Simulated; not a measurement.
# CoMo2B2, revPBE: a self-consistent calculation at fixed positions

Program: an electronic-structure code (development build), plane waves with its own PAW datasets. The cell is a known structure type with other elements put in, then strained and with its atoms displaced. It was generated, and needn't be a real material.

## Input

Lengths are in Å, energies in eV and positions fractional. Keys for the starting density, mixing and convergence are left out.

```yaml
crystal:
  lattice:
    - [-0.072861, -0.038918, 3.119679]
    - [3.407611, -2.25479, 1.506665]
    - [3.537394, 2.343028, -1.668923]
  atoms:
    - { symbol: Co, position: [0.015997, 0.000299, 0.998796] }
    - { symbol: Mo, position: [0.50053, 0.690869, 0.69383] }
    - { symbol: Mo, position: [0.472534, 0.306169, 0.285261] }
    - { symbol: B, position: [0.79245, 0.713017, 0.295071] }
    - { symbol: B, position: [0.184627, 0.286573, 0.704943] }
kpoints:
  mp_grid: { grid: [7, 5, 5], shift: [0.5, 0.5, 0.5] }
magnetization:
  spin_polarized: false
scf:
  occupations: { method: fermi_dirac, width: 0.0622 }
  lower_state_search: "off"
hamiltonian:
  pseudopotentials: { kind: paw }
  xc: revpbe
basis:
  ecutwfc: 420
```

## Result

- Free energy: -15367.0977 eV per cell, -3073.4195 eV per atom (its zero depends on the PAW datasets)
- Energy extrapolated to zero smearing: -15367.0821 eV per cell
- Valence electrons: 51
- k-points at the start of the run: 88
- Spin: not polarised

Electrons near each atom are the smooth valence density's integral over a sphere (radii in Å: Co 1.39, Mo 1.40, B 1.15). The spheres may overlap, only waves up to 11 Å⁻¹ are summed, and the values aren't ionic charges.

| Atom | Electrons |
|---|---|
| Co 1 | 17.83 |
| Mo 2 | 13.15 |
| Mo 3 | 13.11 |
| B 4 | 3.35 |
| B 5 | 3.33 |

Long-wave Fourier components of the smooth valence density, as its integral over the cell times exp(-iG·r), in electrons:

| h k l | d, Å | Re | Im |
|---|---|---|---|
| 0 0 1 | 3.852 | 7.57 | -0.25 |
| 0 1 0 | 3.767 | 6.40 | -0.09 |
| 0 1 1 | 3.469 | 2.85 | -0.99 |
| 1 0 -1 | 2.893 | 15.1 | -1.45 |
| 1 1 0 | 2.795 | 13.5 | -1.09 |
| 1 1 -1 | 2.602 | -1.09 | -1.64 |
| 1 0 0 | 2.544 | -0.42 | -2.19 |
| 0 1 -1 | 2.278 | 20.0 | -0.71 |
| 1 0 -2 | 2.136 | 17.9 | -1.52 |
| 0 1 2 | 2.083 | 16.9 | 1.19 |
| 1 -1 -1 | 2.076 | 16.9 | -0.97 |
| 0 2 1 | 2.042 | 17.1 | 0.68 |
| 1 2 0 | 2.031 | 16.8 | -0.28 |
| 1 1 1 | 2.028 | 17.3 | 0.28 |

This state isn't known to be the ground state.
